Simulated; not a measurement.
# KTe2, PBE with spin-orbit coupling: a self-consistent calculation at fixed positions

Program: an electronic-structure code (development build), plane waves with its own PAW datasets. The cell is a crystal's, with a point defect. It was generated, and needn't be a real material.

## Input

Lengths are in Å, energies in eV and positions fractional. Keys for the starting density, mixing and convergence are left out.

```yaml
crystal:
  lattice:
    - [2.270798, 4.005266, 0.018416]
    - [-2.201118, 3.965036, -0.046119]
    - [0.095161, -2.686106, 8.150504]
  atoms:
    - { symbol: K, position: [0.491719, 0.594813, 0.487941] }
    - { symbol: Te, position: [0.220411, 0.259913, 0.787386] }
    - { symbol: Te, position: [0.745428, 0.743131, 0.237568] }
kpoints:
  mp_grid: { grid: [5, 5, 3], shift: [0.5, 0.5, 0.5] }
magnetization:
  noncollinear: true
  spin_orbit: true
scf:
  occupations: { method: fermi_dirac }
hamiltonian:
  pseudopotentials: { kind: paw_fr }
  xc: pbe
basis:
  ecutwfc: 420
```

## Result

- Free energy: -15502.1540 eV per cell, -5167.3847 eV per atom (its zero depends on the PAW datasets)
- Energy extrapolated to zero smearing: -15502.0434 eV per cell
- Valence electrons: 41
- k-points at the start of the run: 38
- Spin: spinor wavefunctions, with every site's spin moment under 0.01 μB

Electrons near each atom are the smooth valence density's integral over a sphere (radii in Å: K 1.40, Te 1.40). The spheres may overlap, only waves up to 11 Å⁻¹ are summed, and the values aren't ionic charges.

| Atom | Electrons |
|---|---|
| K 1 | 7.88 |
| Te 2 | 13.88 |
| Te 3 | 13.93 |

Long-wave Fourier components of the smooth valence density, as its integral over the cell times exp(-iG·r), in electrons:

| h k l | d, Å | Re | Im |
|---|---|---|---|
| 0 0 1 | 8.139 | -3.41 | -0.99 |
| 0 0 2 | 4.069 | -15.6 | 4.39 |
| 1 1 -1 | 3.937 | -9.07 | 2.85 |
| 1 0 0 | 3.892 | -4.30 | -0.10 |
| 0 1 0 | 3.805 | -6.13 | 3.43 |
| 1 1 0 | 3.780 | -17.0 | -5.28 |
| 0 1 -1 | 3.719 | -17.2 | -5.22 |
| 1 0 -1 | 3.716 | -15.1 | -4.10 |
| 1 1 -2 | 3.348 | 22.9 | 1.35 |
| 1 0 1 | 3.337 | 25.7 | 1.28 |
| 0 1 1 | 3.226 | 24.0 | -4.37 |
| 1 1 1 | 3.076 | -7.00 | 2.29 |
| 0 1 -2 | 3.076 | -8.56 | 2.78 |
| 1 0 -2 | 3.029 | -11.9 | -1.36 |

A later search on this cell and these settings reached a state 6.6 meV per atom lower, so the state above isn't the ground state.
